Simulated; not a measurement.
# FeCoMnPt, PBE: a self-consistent calculation at fixed positions

Program: an electronic-structure code (development build), plane waves with its own PAW datasets. The cell is a known structure type with other elements put in, at an estimated volume, with no exact symmetry. It was generated, and needn't be a real material.

## Input

Lengths are in Å, energies in eV and positions fractional. Keys for the starting density, mixing and convergence are left out.

```yaml
crystal:
  lattice:
    - [0.02374378, 2.97278311, 2.98934385]
    - [3.07964712, -0.00167763, 3.03718516]
    - [3.0998552, 3.05934433, -0.01128163]
  atoms:
    - { symbol: Fe, position: [0.027448871, 0.003206754, 0.972953278], spin: 3.61, spin_axis: [0.0, 0.0, 1.0] }
    - { symbol: Co, position: [0.252364918, 0.258118203, 0.250277346], spin: 2.71, spin_axis: [1.0, 0.0, 0.0] }
    - { symbol: Mn, position: [0.46317374, 0.49727882, 0.535847947], spin: 4.07, spin_axis: [0.0, 0.0, -1.0] }
    - { symbol: Pt, position: [0.7636233, 0.754654059, 0.748898841] }
kpoints:
  mp_grid: { grid: [5, 5, 5], shift: [0.0, 0.5, 0.5] }
magnetization:
  noncollinear: true
  spin_orbit: false
scf:
  occupations: { method: gaussian, width: 0.0296 }
hamiltonian:
  pseudopotentials: { kind: paw }
  xc: pbe
basis:
  ecutwfc: 420
```

## Result

The moments were held by a constraint that the input above leaves out: spin_locking {"lock_directions": true}.

- Free energy: -26028.2561 eV per cell, -6507.0640 eV per atom (its zero depends on the PAW datasets)
- Energy extrapolated to zero smearing: -26028.2555 eV per cell
- Valence electrons: 66
- k-points at the start of the run: 63
- Spin: spinor wavefunctions
- Total spin moment of the cell: about (1.2, 0.0, -0.5) μB

Electrons near each atom are the smooth valence density's integral over a sphere (radii in Å: Fe 1.40, Co 1.39, Mn 1.40, Pt 1.40). The spheres may overlap, only waves up to 11 Å⁻¹ are summed, and the values aren't ionic charges. The spin moments are the program's own, under a smooth weight round each atom that overlaps its neighbours', so an atom can show some of a neighbour's spin and they needn't add up to the total.

| Atom | Electrons | Spin moment (x, y, z), μB |
|---|---|---|
| Fe 1 | 15.59 | -0.01, 0.00, 2.89 |
| Co 2 | 16.55 | 1.24, 0.00, -0.02 |
| Mn 3 | 14.54 | -0.01, 0.00, -3.26 |
| Pt 4 | 17.11 | 0.04, 0.00, 0.01 |

Long-wave Fourier components of the smooth valence density, as its integral over the cell times exp(-iG·r), in electrons:

| h k l | d, Å | Re | Im |
|---|---|---|---|
| 0 0 1 | 3.553 | 1.02 | 3.49 |
| 0 1 0 | 3.519 | 0.69 | -1.62 |
| 1 1 1 | 3.510 | 0.60 | 0.70 |
| 1 0 0 | 3.446 | 1.98 | -5.99 |
| 0 1 1 | 3.078 | -2.13 | 0.47 |
| 1 1 0 | 3.018 | -2.14 | 2.47 |
| 1 0 1 | 3.016 | -1.67 | 1.11 |
| 1 1 2 | 2.177 | 34.3 | -1.75 |
| 1 2 1 | 2.162 | 34.3 | -2.25 |
| 0 1 -1 | 2.160 | 34.0 | -0.52 |
| 1 0 -1 | 2.147 | 32.8 | -0.26 |
| 1 -1 0 | 2.131 | 33.6 | 0.31 |
| 2 1 1 | 2.108 | 32.9 | -1.87 |
| 0 1 2 | 1.861 | 1.49 | 8.78 |
